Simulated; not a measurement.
# F2La2S2, PBE: a self-consistent calculation at fixed positions

Program: an electronic-structure code (development build), plane waves with its own PAW datasets. The cell is strained, with displaced atoms. It was generated, and needn't be a real material.

## Input

Lengths are in Å, energies in eV and positions fractional. Keys for the starting density, mixing and convergence are left out.

```yaml
crystal:
  lattice:
    - [4.22131, -0.054012, -0.005737]
    - [-0.054012, 4.118359, -0.015661]
    - [-0.009898, -0.027018, 7.114105]
  atoms:
    - { symbol: F, position: [0.732272, 0.267861, 0.004423] }
    - { symbol: F, position: [0.233757, 0.715489, 0.005835] }
    - { symbol: La, position: [0.262426, 0.236762, 0.230441] }
    - { symbol: La, position: [0.759495, 0.734748, 0.772693] }
    - { symbol: S, position: [0.290113, 0.236061, 0.639297] }
    - { symbol: S, position: [0.765599, 0.737058, 0.361783] }
kpoints:
  mp_grid: { grid: [4, 5, 3], shift: [0.0, 0.0, 0.0] }
magnetization:
  spin_polarized: false
scf:
  occupations: { method: fermi_dirac }
  lower_state_search: "off"
hamiltonian:
  pseudopotentials: { kind: paw }
  xc: pbe
basis:
  ecutwfc: 420
```

## Result

- Free energy: -15933.8097 eV per cell, -2655.6349 eV per atom (its zero depends on the PAW datasets)
- Energy extrapolated to zero smearing: -15933.8096 eV per cell
- Valence electrons: 48
- k-points at the start of the run: 31
- Spin: not polarised

Electrons near each atom are the smooth valence density's integral over a sphere (radii in Å: F 0.96, La 1.40, S 1.32). The spheres may overlap, only waves up to 11 Å⁻¹ are summed, and the values aren't ionic charges.

| Atom | Electrons |
|---|---|
| F 1 | 6.70 |
| F 2 | 6.70 |
| La 3 | 8.06 |
| La 4 | 8.06 |
| S 5 | 5.34 |
| S 6 | 5.34 |

Long-wave Fourier components of the smooth valence density, as its integral over the cell times exp(-iG·r), in electrons:

| h k l | d, Å | Re | Im |
|---|---|---|---|
| 0 0 1 | 7.114 | 8.89 | -0.44 |
| 1 0 0 | 4.220 | -0.81 | 0.12 |
| 0 1 0 | 4.117 | -2.10 | -0.11 |
| 1 0 -1 | 3.634 | 5.35 | 0.27 |
| 1 0 1 | 3.625 | -4.77 | -0.24 |
| 0 1 -1 | 3.575 | 2.78 | 0.37 |
| 0 0 2 | 3.557 | 0.72 | -0.56 |
| 0 1 1 | 3.552 | -6.72 | -0.42 |
| 1 -1 0 | 2.986 | 2.20 | -3.23 |
| 1 1 0 | 2.910 | -2.10 | 2.01 |
| 1 -1 1 | 2.757 | -12.0 | 0.29 |
| 1 -1 -1 | 2.750 | -12.5 | -0.24 |
| 1 0 -2 | 2.724 | 6.20 | -0.83 |
| 1 0 2 | 2.716 | -5.98 | 0.93 |

This state isn't known to be the ground state.
